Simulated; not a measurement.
# Mg4Se4, r2SCAN: a self-consistent calculation at fixed positions

Program: an electronic-structure code (development build), plane waves with its own PAW datasets. The cell is strained, with displaced atoms. It was generated, and needn't be a real material.

## Input

Lengths are in Å, energies in eV and positions fractional. Keys for the starting density, mixing and convergence are left out.

```yaml
crystal:
  lattice:
    - [-5.349189, -0.081118, 0.126444]
    - [-0.126444, 0.083402, 5.663142]
    - [-2.656698, 5.49288, 2.978195]
  atoms:
    - { symbol: Mg, position: [0.943952, 0.946742, 0.01308] }
    - { symbol: Mg, position: [0.540158, 0.520562, 0.953664] }
    - { symbol: Mg, position: [0.27666, 0.759753, 0.462961] }
    - { symbol: Mg, position: [0.723577, 0.276107, 0.519477] }
    - { symbol: Se, position: [0.269775, 0.242883, 0.476871] }
    - { symbol: Se, position: [0.730281, 0.824233, 0.511259] }
    - { symbol: Se, position: [0.983261, 0.503142, 0.042486] }
    - { symbol: Se, position: [0.491013, 0.052352, 0.970803] }
kpoints:
  mp_grid: { grid: [4, 4, 4], shift: [0.0, 0.0, 0.5] }
magnetization:
  spin_polarized: false
scf:
  occupations: { method: fermi_dirac, width: 0.0162 }
  lower_state_search: "off"
hamiltonian:
  pseudopotentials: { kind: paw }
  xc: r2scan
basis:
  ecutwfc: 500
```

## Result

- Free energy: -29628.4636 eV per cell, -3703.5580 eV per atom (its zero depends on the PAW datasets)
- Energy extrapolated to zero smearing: -29628.4636 eV per cell
- Valence electrons: 104
- k-points at the start of the run: 32
- Spin: not polarised

Electrons near each atom are the smooth valence density's integral over a sphere (radii in Å: Mg 1.40, Se 1.40). The spheres may overlap, only waves up to 11 Å⁻¹ are summed, and the values aren't ionic charges.

| Atom | Electrons |
|---|---|
| Mg 1 | 8.90 |
| Mg 2 | 8.95 |
| Mg 3 | 8.75 |
| Mg 4 | 9.06 |
| Se 5 | 15.17 |
| Se 6 | 15.24 |
| Se 7 | 15.22 |
| Se 8 | 15.27 |

Long-wave Fourier components of the smooth valence density, as its integral over the cell times exp(-iG·r), in electrons:

| h k l | d, Å | Re | Im |
|---|---|---|---|
| 0 0 1 | 5.488 | -0.64 | -1.37 |
| 0 1 1 | 5.093 | -5.73 | 4.27 |
| 0 1 0 | 4.966 | 4.79 | -1.76 |
| 1 0 0 | 4.864 | -6.49 | 5.70 |
| 1 0 1 | 4.747 | 0.18 | -3.54 |
| 1 1 1 | 3.978 | -2.21 | 3.89 |
| 1 -1 0 | 3.797 | -0.89 | -3.98 |
| 1 1 0 | 3.223 | -18.2 | 7.23 |
| 1 1 2 | 3.219 | -15.7 | 12.0 |
| 1 -1 -1 | 3.187 | -14.5 | -11.7 |
| 0 1 2 | 3.116 | 6.71 | 3.03 |
| 1 0 -1 | 3.063 | 9.64 | 11.7 |
| 1 -1 1 | 3.062 | -13.1 | -6.63 |
| 0 1 -1 | 3.030 | -5.99 | -1.19 |

This state isn't known to be the ground state.
